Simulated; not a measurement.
# KCrF6Cs2, HSE06: a self-consistent calculation at fixed positions

Program: an electronic-structure code (development build), plane waves with its own PAW datasets. The cell matches entry 1532263 of the Crystallography Open Database, at 1.019 times its volume per atom.

## Input

Lengths are in Å, energies in eV and positions fractional. Keys for the starting density, mixing and convergence are left out.

```yaml
crystal:
  lattice:
    - [0.0, 4.53084, 4.53084]
    - [4.53084, 0.0, 4.53084]
    - [4.53084, 4.53084, 0.0]
  atoms:
    - { symbol: K, position: [0.5, 0.5, 0.5] }
    - { symbol: Cr, position: [0.0, 0.0, 0.0] }
    - { symbol: F, position: [0.785, 0.215, 0.215] }
    - { symbol: F, position: [0.215, 0.785, 0.215] }
    - { symbol: F, position: [0.215, 0.785, 0.785] }
    - { symbol: F, position: [0.785, 0.215, 0.785] }
    - { symbol: F, position: [0.215, 0.215, 0.785] }
    - { symbol: F, position: [0.785, 0.785, 0.215] }
    - { symbol: Cs, position: [0.25, 0.25, 0.25] }
    - { symbol: Cs, position: [0.75, 0.75, 0.75] }
kpoints:
  mp_grid: { grid: [2, 2, 2], shift: [0, 0, 0] }
magnetization:
  spin_polarized: false
scf:
  occupations: { method: fermi_dirac, width: 0.0894 }
hamiltonian:
  pseudopotentials: { kind: paw }
  xc: hse06
basis:
  ecutwfc: 420
```

## Result

The hybrid ran on the mesh above. Its free energy and density were then corrected to a 4×4×4 mesh, by adding the change that a PBE run showed between the two meshes.

- Free energy: -21123.7119 eV per cell, -2112.3712 eV per atom (its zero depends on the PAW datasets)
- Valence electrons: 83
- k-points at the start of the run: 3
- Spin: not polarised

Electrons near each atom are the smooth valence density's integral over a sphere (radii in Å: K 1.40, Cr 1.40, F 0.96, Cs 1.40). The spheres may overlap, only waves up to 11 Å⁻¹ are summed, and the values aren't ionic charges.

| Atom | Electrons |
|---|---|
| K 1 | 7.88 |
| Cr 2 | 13.97 |
| F 3 | 6.75 |
| F 4 | 6.75 |
| F 5 | 6.75 |
| F 6 | 6.75 |
| F 7 | 6.75 |
| F 8 | 6.75 |
| Cs 9 | 6.70 |
| Cs 10 | 6.70 |

Long-wave Fourier components of the smooth valence density, as its integral over the cell times exp(-iG·r), in electrons:

| h k l | d, Å | Re | Im |
|---|---|---|---|
| 0 0 1 | 5.232 | 13.3 | 0.00 |
| 0 1 0 | 5.232 | 13.3 | 0.00 |
| 1 0 0 | 5.232 | 13.3 | 0.00 |
| 1 1 1 | 5.232 | 13.3 | 0.00 |
| 0 1 1 | 4.531 | 21.3 | 0.00 |
| 1 0 1 | 4.531 | 21.3 | 0.00 |
| 1 1 0 | 4.531 | 21.3 | 0.00 |
| 0 1 -1 | 3.204 | 12.4 | 0.00 |
| 1 0 -1 | 3.204 | 12.4 | 0.00 |
| 1 1 2 | 3.204 | 12.4 | 0.00 |
| 1 2 1 | 3.204 | 12.4 | 0.00 |
| 1 -1 0 | 3.204 | 12.4 | 0.00 |
| 2 1 1 | 3.204 | 12.4 | 0.00 |
| 0 1 2 | 2.732 | 2.12 | 0.00 |

This state isn't known to be the ground state.
